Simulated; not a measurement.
# PdLu, PBE: a self-consistent calculation at fixed positions

Program: an electronic-structure code (development build), plane waves with its own PAW datasets. The cell is strained, with displaced atoms. It was generated, and needn't be a real material.

## Input

Lengths are in Å, energies in eV and positions fractional. Keys for the starting density, mixing and convergence are left out.

```yaml
crystal:
  lattice:
    - [3.444546, -0.005086, 0.002274]
    - [-0.005086, 3.437948, -0.053608]
    - [0.002274, -0.053608, 3.311724]
  atoms:
    - { symbol: Pd, position: [0.483116, 0.507534, 0.496864] }
    - { symbol: Lu, position: [0.010234, 3.8e-05, 0.997516] }
kpoints:
  mp_grid: { grid: [5, 5, 5], shift: [0.5, 0.5, 0.0] }
magnetization:
  spin_polarized: false
scf:
  occupations: { method: fermi_dirac }
  lower_state_search: "off"
hamiltonian:
  pseudopotentials: { kind: paw }
  xc: pbe
basis:
  ecutwfc: 420
```

## Result

- Free energy: -21707.0616 eV per cell, -10853.5308 eV per atom (its zero depends on the PAW datasets)
- Energy extrapolated to zero smearing: -21707.0363 eV per cell
- Valence electrons: 43
- k-points at the start of the run: 63
- Spin: not polarised

Electrons near each atom are the smooth valence density's integral over a sphere (radii in Å: Pd 1.40, Lu 1.40). The spheres may overlap, only waves up to 11 Å⁻¹ are summed, and the values aren't ionic charges.

| Atom | Electrons |
|---|---|
| Pd 1 | 17.37 |
| Lu 2 | 22.96 |

Long-wave Fourier components of the smooth valence density, as its integral over the cell times exp(-iG·r), in electrons:

| h k l | d, Å | Re | Im |
|---|---|---|---|
| 1 0 0 | 3.445 | 5.64 | -2.57 |
| 0 1 0 | 3.437 | 5.61 | 0.61 |
| 0 0 1 | 3.311 | 5.56 | 0.04 |
| 1 -1 0 | 2.436 | 24.3 | 0.51 |
| 1 1 0 | 2.429 | 24.3 | -0.40 |
| 0 1 -1 | 2.423 | 24.3 | -0.87 |
| 1 0 1 | 2.388 | 23.9 | 0.46 |
| 1 0 -1 | 2.385 | 23.9 | -0.36 |
| 0 1 1 | 2.347 | 23.6 | -0.03 |
| 1 -1 1 | 1.985 | 5.38 | -1.85 |
| 1 1 -1 | 1.979 | 5.25 | -1.28 |
| 1 -1 -1 | 1.941 | 5.27 | -1.90 |
| 1 1 1 | 1.939 | 5.25 | -1.14 |
| 2 0 0 | 1.722 | 16.0 | -0.14 |

This state isn't known to be the ground state.
